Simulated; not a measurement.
# Nd2Mg3, PBE: a self-consistent calculation at fixed positions

Program: an electronic-structure code (development build), plane waves with its own PAW datasets. The cell is a crystal's, with a point defect. It was generated, and needn't be a real material.

## Input

Lengths are in Å, energies in eV and positions fractional. Keys for the starting density, mixing and convergence are left out.

```yaml
crystal:
  lattice:
    - [-0.079907, 4.295635, 4.341971]
    - [4.316408, -0.097054, 4.359117]
    - [4.258463, 4.254836, -0.039108]
  atoms:
    - { symbol: Nd, position: [0.089825, 0.972597, 0.982971] }
    - { symbol: Nd, position: [0.303421, 0.248172, 0.218489] }
    - { symbol: Mg, position: [0.581773, 0.643981, 0.62703] }
    - { symbol: Mg, position: [0.678335, 0.754982, 0.02909] }
    - { symbol: Mg, position: [0.661777, 0.070594, 0.64826] }
kpoints:
  mp_grid: { grid: [4, 4, 4], shift: [0.0, 0.5, 0.5] }
magnetization:
  spin_polarized: false
scf:
  occupations: { method: fermi_dirac }
  lower_state_search: "off"
hamiltonian:
  pseudopotentials: { kind: paw }
  xc: pbe
basis:
  ecutwfc: 420
```

## Result

- Free energy: -20427.3354 eV per cell, -4085.4671 eV per atom (its zero depends on the PAW datasets)
- Energy extrapolated to zero smearing: -20426.6390 eV per cell
- Valence electrons: 58
- k-points at the start of the run: 32
- Spin: not polarised

Electrons near each atom are the smooth valence density's integral over a sphere (radii in Å: Nd 1.40, Mg 1.40). The spheres may overlap, only waves up to 11 Å⁻¹ are summed, and the values aren't ionic charges.

| Atom | Electrons |
|---|---|
| Nd 1 | 11.52 |
| Nd 2 | 11.50 |
| Mg 3 | 8.88 |
| Mg 4 | 9.08 |
| Mg 5 | 9.04 |

Long-wave Fourier components of the smooth valence density, as its integral over the cell times exp(-iG·r), in electrons:

| h k l | d, Å | Re | Im |
|---|---|---|---|
| 0 1 0 | 5.078 | 13.1 | 3.22 |
| 1 0 0 | 5.051 | -10.5 | 3.99 |
| 0 0 1 | 4.987 | 9.55 | 2.62 |
| 1 1 1 | 4.928 | 1.53 | 6.22 |
| 1 1 0 | 4.370 | -7.43 | -3.84 |
| 0 1 1 | 4.326 | -1.08 | 8.51 |
| 1 0 1 | 4.322 | -3.96 | -10.4 |
| 1 -1 0 | 3.107 | 18.2 | 3.10 |
| 0 1 -1 | 3.093 | 13.3 | 2.13 |
| 1 0 -1 | 3.083 | 20.6 | -0.39 |
| 1 2 1 | 3.066 | 0.83 | -10.7 |
| 2 1 1 | 3.053 | 15.0 | -18.1 |
| 1 1 2 | 3.010 | 5.94 | -3.18 |
| 1 2 0 | 2.643 | 16.2 | 8.97 |

This state isn't known to be the ground state.
